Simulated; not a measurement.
# K3Au3Sb2, RPBE: a self-consistent calculation at fixed positions

Program: an electronic-structure code (development build), plane waves with its own PAW datasets. The cell is strained, with displaced atoms. It was generated, and needn't be a real material.

## Input

Lengths are in Å, energies in eV and positions fractional. Keys for the starting density, mixing and convergence are left out.

```yaml
crystal:
  lattice:
    - [6.159446, 0.109812, 0.019304]
    - [-2.984623, 5.176248, 0.139074]
    - [-3.025681, 1.887571, 7.392515]
  atoms:
    - { symbol: K, position: [0.512432, 0.518348, 0.494725] }
    - { symbol: Au, position: [0.501659, 0.032575, 0.990203] }
    - { symbol: Au, position: [0.985092, 0.478343, 3.2e-05] }
    - { symbol: Au, position: [0.508396, 0.483907, 0.994946] }
    - { symbol: Sb, position: [0.236616, 0.739452, 0.75156] }
    - { symbol: Sb, position: [0.75864, 0.238634, 0.276092] }
    - { symbol: K, position: [0.079258, 0.917971, 0.232591] }
    - { symbol: K, position: [0.91434, 0.082477, 0.730677] }
kpoints:
  mp_grid: { grid: [4, 4, 3], shift: [0.5, 0.5, 0.0] }
magnetization:
  spin_polarized: false
scf:
  occupations: { method: fermi_dirac }
  lower_state_search: "off"
hamiltonian:
  pseudopotentials: { kind: paw }
  xc: rpbe
basis:
  ecutwfc: 420
```

## Result

- Free energy: -57106.1286 eV per cell, -7138.2661 eV per atom (its zero depends on the PAW datasets)
- Energy extrapolated to zero smearing: -57106.1280 eV per cell
- Valence electrons: 114
- k-points at the start of the run: 24
- Spin: not polarised

Electrons near each atom are the smooth valence density's integral over a sphere (radii in Å: K 1.40, Au 1.40, Sb 1.40). The spheres may overlap, only waves up to 11 Å⁻¹ are summed, and the values aren't ionic charges.

| Atom | Electrons |
|---|---|
| K 1 | 7.81 |
| Au 2 | 17.90 |
| Au 3 | 17.97 |
| Au 4 | 17.97 |
| Sb 5 | 13.33 |
| Sb 6 | 13.32 |
| K 7 | 7.86 |
| K 8 | 7.86 |

Long-wave Fourier components of the smooth valence density, as its integral over the cell times exp(-iG·r), in electrons:

| h k l | d, Å | Re | Im |
|---|---|---|---|
| 0 0 1 | 7.344 | 42.3 | 1.50 |
| 1 0 0 | 5.274 | -9.15 | 3.35 |
| 1 -1 -1 | 5.109 | -11.0 | -5.53 |
| 0 1 0 | 5.020 | -10.6 | -6.18 |
| 0 1 1 | 4.824 | -26.0 | -5.78 |
| 1 0 -1 | 4.779 | -26.0 | 0.06 |
| 1 -1 0 | 4.676 | -25.3 | -3.01 |
| 1 0 1 | 3.916 | 7.08 | -1.80 |
| 1 -1 -2 | 3.835 | 6.59 | 0.28 |
| 0 1 -1 | 3.689 | 6.33 | -3.36 |
| 0 0 2 | 3.672 | 14.9 | 3.83 |
| 0 1 2 | 3.463 | -24.9 | -7.26 |
| 1 0 -2 | 3.358 | -25.8 | 7.52 |
| 1 -1 1 | 3.329 | -24.2 | -6.31 |

This state isn't known to be the ground state.
